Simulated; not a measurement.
# CsZn4Hg3, r2SCAN0: a self-consistent calculation at fixed positions

Program: an electronic-structure code (development build), plane waves with its own PAW datasets. The cell is a known structure type with other elements put in, at an estimated volume. It was generated, and needn't be a real material.

## Input

Lengths are in Å, energies in eV and positions fractional. Keys for the starting density, mixing and convergence are left out.

```yaml
crystal:
  lattice:
    - [4.313448, 0.0, 0.0]
    - [0.0, 4.313448, 0.0]
    - [0.0, 0.0, 10.911353]
  atoms:
    - { symbol: Cs, position: [0.0, 0.0, 0.5] }
    - { symbol: Zn, position: [0.0, 0.5, 0.15487] }
    - { symbol: Zn, position: [0.5, 0.0, 0.15487] }
    - { symbol: Zn, position: [0.0, 0.5, 0.84513] }
    - { symbol: Zn, position: [0.5, 0.0, 0.84513] }
    - { symbol: Hg, position: [0.5, 0.5, 0.28373] }
    - { symbol: Hg, position: [0.5, 0.5, 0.71627] }
    - { symbol: Hg, position: [0.0, 0.0, 0.0] }
kpoints:
  mp_grid: { grid: [3, 3, 1], shift: [0, 0, 0] }
magnetization:
  spin_polarized: false
scf:
  occupations: { method: fermi_dirac }
hamiltonian:
  pseudopotentials: { kind: paw }
  xc: r2scan0
basis:
  ecutwfc: 500
```

## Result

The hybrid ran on the mesh above. Its free energy and density were then corrected to a 4×4×2 mesh, by adding the change that an r2SCAN run showed between the two meshes.

- Free energy: -60457.0703 eV per cell, -7557.1338 eV per atom (its zero depends on the PAW datasets)
- Valence electrons: 117
- k-points at the start of the run: 3
- Spin: not polarised

Electrons near each atom are the smooth valence density's integral over a sphere (radii in Å: Cs 1.40, Zn 1.40, Hg 1.40). The spheres may overlap, only waves up to 11 Å⁻¹ are summed, and the values aren't ionic charges.

| Atom | Electrons |
|---|---|
| Cs 1 | 6.65 |
| Zn 2 | 11.21 |
| Zn 3 | 11.21 |
| Zn 4 | 11.21 |
| Zn 5 | 11.21 |
| Hg 6 | 18.79 |
| Hg 7 | 18.79 |
| Hg 8 | 18.70 |

Long-wave Fourier components of the smooth valence density, as its integral over the cell times exp(-iG·r), in electrons:

| h k l | d, Å | Re | Im |
|---|---|---|---|
| 0 0 1 | 10.911 | 29.1 | 0.00 |
| 0 0 2 | 5.456 | -23.5 | 0.00 |
| 0 1 0 | 4.313 | -10.7 | 0.00 |
| 1 0 0 | 4.313 | -10.7 | 0.00 |
| 0 1 1 | 4.011 | 16.9 | 0.00 |
| 0 1 -1 | 4.011 | 16.9 | 0.00 |
| 1 0 1 | 4.011 | 16.9 | 0.00 |
| 1 0 -1 | 4.011 | 16.9 | 0.00 |
| 0 0 3 | 3.637 | -8.64 | 0.00 |
| 0 1 2 | 3.384 | 42.3 | 0.00 |
| 0 1 -2 | 3.384 | 42.3 | 0.00 |
| 1 0 2 | 3.384 | 42.3 | 0.00 |
| 1 0 -2 | 3.384 | 42.3 | 0.00 |
| 1 1 0 | 3.050 | 7.03 | 0.00 |

This state isn't known to be the ground state.
